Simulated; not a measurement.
# CaO2Cr, r2SCANh: a self-consistent calculation at fixed positions

Program: an electronic-structure code (development build), plane waves with its own PAW datasets. The cell is a known structure type with other elements put in, at an estimated volume. It was generated, and needn't be a real material.

## Input

Lengths are in Å, energies in eV and positions fractional. Keys for the starting density, mixing and convergence are left out.

```yaml
crystal:
  lattice:
    - [2.872077, 0.0, 0.0]
    - [-1.436038, 2.487302, 0.0]
    - [-1.436038, 0.829101, 5.62678]
  atoms:
    - { symbol: Ca, position: [0.0, 0.0, 0.0] }
    - { symbol: O, position: [0.2241, 0.7759, 0.6723] }
    - { symbol: O, position: [0.7759, 0.2241, 0.3277] }
    - { symbol: Cr, position: [0.5, 0.5, 0.5] }
kpoints:
  mp_grid: { grid: [5, 5, 2], shift: [0, 0, 0] }
magnetization:
  spin_polarized: false
scf:
  occupations: { method: fermi_dirac }
hamiltonian:
  pseudopotentials: { kind: paw }
  xc: r2scanh
basis:
  ecutwfc: 500
```

## Result

The hybrid ran on the mesh above. Its free energy and density were then corrected to a 7×7×3 mesh, by adding the change that an r2SCAN run showed between the two meshes.

- Free energy: -6340.7394 eV per cell, -1585.1849 eV per atom (its zero depends on the PAW datasets)
- Valence electrons: 36
- k-points at the start of the run: 18
- Spin: not polarised

Electrons near each atom are the smooth valence density's integral over a sphere (radii in Å: Ca 1.40, O 0.95, Cr 1.40). The spheres may overlap, only waves up to 11 Å⁻¹ are summed, and the values aren't ionic charges.

| Atom | Electrons |
|---|---|
| Ca 1 | 8.85 |
| O 2 | 5.88 |
| O 3 | 5.88 |
| Cr 4 | 14.92 |

Long-wave Fourier components of the smooth valence density, as its integral over the cell times exp(-iG·r), in electrons:

| h k l | d, Å | Re | Im |
|---|---|---|---|
| 0 0 1 | 5.627 | -9.30 | 0.00 |
| 0 0 2 | 2.813 | 9.40 | 0.00 |
| 0 1 0 | 2.461 | -2.18 | 0.00 |
| 1 0 0 | 2.461 | -2.18 | 0.00 |
| 1 -1 -1 | 2.461 | -2.20 | 0.00 |
| 1 0 -1 | 2.386 | 5.25 | 0.00 |
| 1 -1 0 | 2.386 | 5.29 | 0.00 |
| 0 1 1 | 2.386 | 5.25 | 0.00 |
| 1 0 1 | 2.143 | 16.4 | 0.00 |
| 0 1 -1 | 2.143 | 16.4 | 0.00 |
| 1 -1 -2 | 2.143 | 16.4 | 0.00 |
| 1 0 -2 | 2.002 | 1.36 | 0.00 |
| 0 1 2 | 2.002 | 1.36 | 0.00 |
| 1 -1 1 | 2.002 | 1.27 | 0.00 |

This state isn't known to be the ground state.
